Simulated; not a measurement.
# F2La2S2NiI2, a composed functional: a self-consistent calculation at fixed positions

Program: an electronic-structure code (development build), plane waves with its own PAW datasets. The cell is a stack of two films. It was generated, and needn't be a real material.

## Input

Lengths are in Å, energies in eV and positions fractional. Keys for the starting density, mixing and convergence are left out.

```yaml
crystal:
  lattice:
    - [7.421488, -0.064981, -0.228077]
    - [0.655148, -3.944478, -0.135796]
    - [-0.263963, 0.239306, 8.054711]
  atoms:
    - { symbol: F, position: [0.172734, 0.691256, 0.126017] }
    - { symbol: F, position: [0.169512, 0.200222, 0.362513] }
    - { symbol: La, position: [0.399532, 0.682432, 0.370013] }
    - { symbol: La, position: [0.960392, 0.151461, 0.133477] }
    - { symbol: S, position: [0.831663, 0.690534, 0.341092] }
    - { symbol: S, position: [0.556422, 0.154338, 0.127009] }
    - { symbol: Ni, position: [0.775996, 0.498083, 0.786484], spin: 2.0 }
    - { symbol: I, position: [0.534177, 0.154777, 0.860446] }
    - { symbol: I, position: [0.037485, 0.87881, 0.642894] }
kpoints:
  mp_grid: { grid: [3, 5, 3], shift: [0.5, 0.5, 0.0] }
magnetization:
  spin_polarized: true
scf:
  occupations: { method: fermi_dirac }
hamiltonian:
  pseudopotentials: { kind: paw }
  xc: { exchange: rpbe, correlation: pbe }
basis:
  ecutwfc: 420
```

## Result

- Free energy: -36846.0464 eV per cell, -4094.0052 eV per atom (its zero depends on the PAW datasets)
- Energy extrapolated to zero smearing: -36845.9686 eV per cell
- Valence electrons: 100
- k-points at the start of the run: 23
- Spin: collinear
- Total spin moment of the cell: about 0.6 μB

Electrons near each atom are the smooth valence density's integral over a sphere (radii in Å: F 0.96, La 1.40, S 1.32, Ni 1.38, I 1.40). The spheres may overlap, only waves up to 11 Å⁻¹ are summed, and the values aren't ionic charges. The spin moments are the program's own, from other spheres that don't overlap.

| Atom | Electrons | Spin moment, μB |
|---|---|---|
| F 1 | 6.74 | 0.00 |
| F 2 | 6.72 | 0.00 |
| La 3 | 8.10 | 0.01 |
| La 4 | 8.26 | -0.01 |
| S 5 | 5.33 | 0.01 |
| S 6 | 5.62 | 0.00 |
| Ni 7 | 17.15 | 0.52 |
| I 8 | 15.31 | 0.01 |
| I 9 | 15.07 | 0.04 |

Long-wave Fourier components of the smooth valence density, as its integral over the cell times exp(-iG·r), in electrons:

| h k l | d, Å | Re | Im |
|---|---|---|---|
| 0 0 1 | 8.032 | 5.16 | 8.95 |
| 1 0 0 | 7.303 | 8.51 | 8.15 |
| 1 0 -1 | 5.551 | 8.83 | 12.1 |
| 1 0 1 | 5.267 | -32.9 | 8.80 |
| 0 0 2 | 4.016 | -22.8 | 6.39 |
| 0 1 0 | 3.933 | 1.96 | -0.84 |
| 1 1 0 | 3.738 | 8.03 | 0.05 |
| 2 0 0 | 3.651 | 7.44 | -7.13 |
| 0 1 -1 | 3.617 | -3.55 | -9.84 |
| 1 0 -2 | 3.600 | 4.93 | 12.3 |
| 1 1 -1 | 3.502 | -2.89 | 7.22 |
| 0 1 1 | 3.454 | -0.04 | -16.2 |
| 1 0 2 | 3.443 | -12.5 | -37.4 |
| 2 0 -1 | 3.392 | -0.64 | -5.70 |

This state isn't known to be the ground state.
